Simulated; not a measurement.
# Si4Dy2Au4, PBE: a self-consistent calculation at fixed positions

Program: an electronic-structure code (development build), plane waves with its own PAW datasets. The cell matches entry 1510391 of the Crystallography Open Database, at 1.020 times its volume per atom.

## Input

Lengths are in Å, energies in eV and positions fractional. Keys for the starting density, mixing and convergence are left out.

```yaml
crystal:
  lattice:
    - [0.0, 0.0, 10.21591732]
    - [4.24539303, 0.0, 0.0]
    - [0.0, 4.24539303, 0.0]
  atoms:
    - { symbol: Si, position: [0.39, 0.0, 0.0] }
    - { symbol: Si, position: [0.89, 0.5, 0.5] }
    - { symbol: Si, position: [0.11, 0.5, 0.5] }
    - { symbol: Si, position: [0.61, 0.0, 0.0] }
    - { symbol: Dy, position: [0.0, 0.0, 0.0], spin: 5.0 }
    - { symbol: Dy, position: [0.5, 0.5, 0.5], spin: 5.0 }
    - { symbol: Au, position: [0.25, 0.0, 0.5] }
    - { symbol: Au, position: [0.75, 0.5, 0.0] }
    - { symbol: Au, position: [0.25, 0.5, 0.0] }
    - { symbol: Au, position: [0.75, 0.0, 0.5] }
kpoints:
  mp_grid: { grid: [2, 4, 4], shift: [0.5, 0.0, 0.0] }
magnetization:
  spin_polarized: true
scf:
  occupations: { method: fermi_dirac }
hamiltonian:
  pseudopotentials: { kind: paw }
  xc: pbe
basis:
  ecutwfc: 420
```

## Result

- Free energy: -76357.2092 eV per cell, -7635.7209 eV per atom (its zero depends on the PAW datasets)
- Energy extrapolated to zero smearing: -76357.0581 eV per cell
- Valence electrons: 132
- k-points at the start of the run: 16 (the crystal's symmetry wasn't imposed)
- Spin: collinear
- Total spin moment of the cell: about 9.2 μB

Electrons near each atom are the smooth valence density's integral over a sphere (radii in Å: Si 1.40, Dy 1.40, Au 1.40). The spheres may overlap, only waves up to 11 Å⁻¹ are summed, and the values aren't ionic charges. The spin moments are the program's own, from other spheres that don't overlap.

| Atom | Electrons | Spin moment, μB |
|---|---|---|
| Si 1 | 3.65 | -0.01 |
| Si 2 | 3.65 | -0.01 |
| Si 3 | 3.65 | -0.01 |
| Si 4 | 3.65 | -0.01 |
| Dy 5 | 17.77 | 4.62 |
| Dy 6 | 17.77 | 4.62 |
| Au 7 | 18.04 | 0.00 |
| Au 8 | 18.04 | 0.00 |
| Au 9 | 18.04 | 0.00 |
| Au 10 | 18.04 | 0.00 |

Long-wave Fourier components of the smooth valence density, as its integral over the cell times exp(-iG·r), in electrons:

| h k l | d, Å | Re | Im |
|---|---|---|---|
| 2 0 0 | 5.108 | -28.5 | 0.00 |
| 1 0 1 | 3.920 | 23.6 | 0.00 |
| 1 0 -1 | 3.920 | 23.6 | 0.00 |
| 1 1 0 | 3.920 | 23.6 | 0.00 |
| 1 -1 0 | 3.920 | 23.6 | 0.00 |
| 0 1 1 | 3.002 | -17.5 | 0.00 |
| 0 1 -1 | 3.002 | -17.5 | 0.00 |
| 3 0 1 | 2.656 | 24.1 | 0.00 |
| 3 0 -1 | 2.656 | 24.1 | 0.00 |
| 3 1 0 | 2.656 | 24.1 | 0.00 |
| 3 -1 0 | 2.656 | 24.1 | 0.00 |
| 2 1 1 | 2.588 | 63.2 | 0.00 |
| 2 1 -1 | 2.588 | 63.2 | 0.00 |
| 2 -1 1 | 2.588 | 63.2 | 0.00 |

This state isn't known to be the ground state. An open f shell has many self-consistent states, and a run often ends in a higher one.
